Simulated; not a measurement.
# Ge8Ho4Pt4, r2SCAN: a self-consistent calculation at fixed positions

Program: an electronic-structure code (development build), plane waves with its own PAW datasets. The cell is strained, with displaced atoms. It was generated, and needn't be a real material.

## Input

Lengths are in Å, energies in eV and positions fractional. Keys for the starting density, mixing and convergence are left out.

```yaml
crystal:
  lattice:
    - [-0.008694, 0.027048, 8.804191]
    - [4.311727, -0.001449, -0.004303]
    - [2.15747, 8.168275, -4.378931]
  atoms:
    - { symbol: Ge, position: [0.627102, 0.221163, 0.582338] }
    - { symbol: Ge, position: [0.056583, 0.772632, 0.430721] }
    - { symbol: Ge, position: [0.353709, 0.789948, 0.407612] }
    - { symbol: Ge, position: [0.964744, 0.224256, 0.582326] }
    - { symbol: Ge, position: [0.076595, 0.446311, 0.154977] }
    - { symbol: Ge, position: [0.93366, 0.553893, 0.848881] }
    - { symbol: Ho, position: [0.718094, 0.797521, 0.41027] }
    - { symbol: Ho, position: [0.299811, 0.213765, 0.596376] }
    - { symbol: Ho, position: [0.254564, 0.007274, 0.990431] }
    - { symbol: Ho, position: [0.72327, 0.991634, 0.998314] }
    - { symbol: Pt, position: [0.381208, 0.34364, 0.300893] }
    - { symbol: Pt, position: [0.088177, 0.66492, 0.697923] }
    - { symbol: Pt, position: [0.6373, 0.644481, 0.713173] }
    - { symbol: Pt, position: [0.903065, 0.365135, 0.289101] }
    - { symbol: Ge, position: [0.589241, 0.418623, 0.155021] }
    - { symbol: Ge, position: [0.42749, 0.588323, 0.855739] }
kpoints:
  mp_grid: { grid: [3, 4, 3], shift: [0.0, 0.5, 0.0] }
magnetization:
  spin_polarized: false
scf:
  occupations: { method: fermi_dirac }
hamiltonian:
  pseudopotentials: { kind: paw }
  xc: r2scan
basis:
  ecutwfc: 500
```

## Result

- Free energy: -129895.1658 eV per cell, -8118.4479 eV per atom (its zero depends on the PAW datasets)
- Energy extrapolated to zero smearing: -129894.3859 eV per cell
- Valence electrons: 268
- k-points at the start of the run: 18
- Spin: not polarised

Electrons near each atom are the smooth valence density's integral over a sphere (radii in Å: Ge 1.40, Ho 1.40, Pt 1.40). The spheres may overlap, only waves up to 11 Å⁻¹ are summed, and the values aren't ionic charges.

| Atom | Electrons |
|---|---|
| Ge 1 | 13.25 |
| Ge 2 | 13.34 |
| Ge 3 | 13.22 |
| Ge 4 | 13.36 |
| Ge 5 | 13.20 |
| Ge 6 | 13.28 |
| Ho 7 | 18.97 |
| Ho 8 | 18.98 |
| Ho 9 | 18.78 |
| Ho 10 | 18.80 |
| Pt 11 | 17.31 |
| Pt 12 | 17.43 |
| Pt 13 | 17.25 |
| Pt 14 | 17.34 |
| Ge 15 | 13.21 |
| Ge 16 | 13.14 |

Long-wave Fourier components of the smooth valence density, as its integral over the cell times exp(-iG·r), in electrons:

| h k l | d, Å | Re | Im |
|---|---|---|---|
| 0 0 1 | 8.182 | -27.3 | 1.63 |
| 1 0 0 | 7.773 | -0.21 | 0.16 |
| 1 0 -1 | 7.733 | -8.22 | 1.40 |
| 1 0 1 | 4.650 | -1.60 | 2.73 |
| 1 0 -2 | 4.624 | -1.19 | 0.52 |
| 2 0 -1 | 4.402 | -28.2 | -7.47 |
| 0 1 0 | 4.170 | -24.0 | 1.02 |
| 0 1 1 | 4.169 | -15.7 | 2.87 |
| 0 0 2 | 4.091 | 7.30 | 2.14 |
| 2 0 0 | 3.887 | -8.09 | -5.41 |
| 1 -1 -1 | 3.875 | -15.3 | 0.70 |
| 1 1 0 | 3.869 | -19.2 | 1.62 |
| 2 0 -2 | 3.867 | 8.19 | -0.89 |
| 1 -1 0 | 3.507 | 0.42 | -7.22 |

This state isn't known to be the ground state.
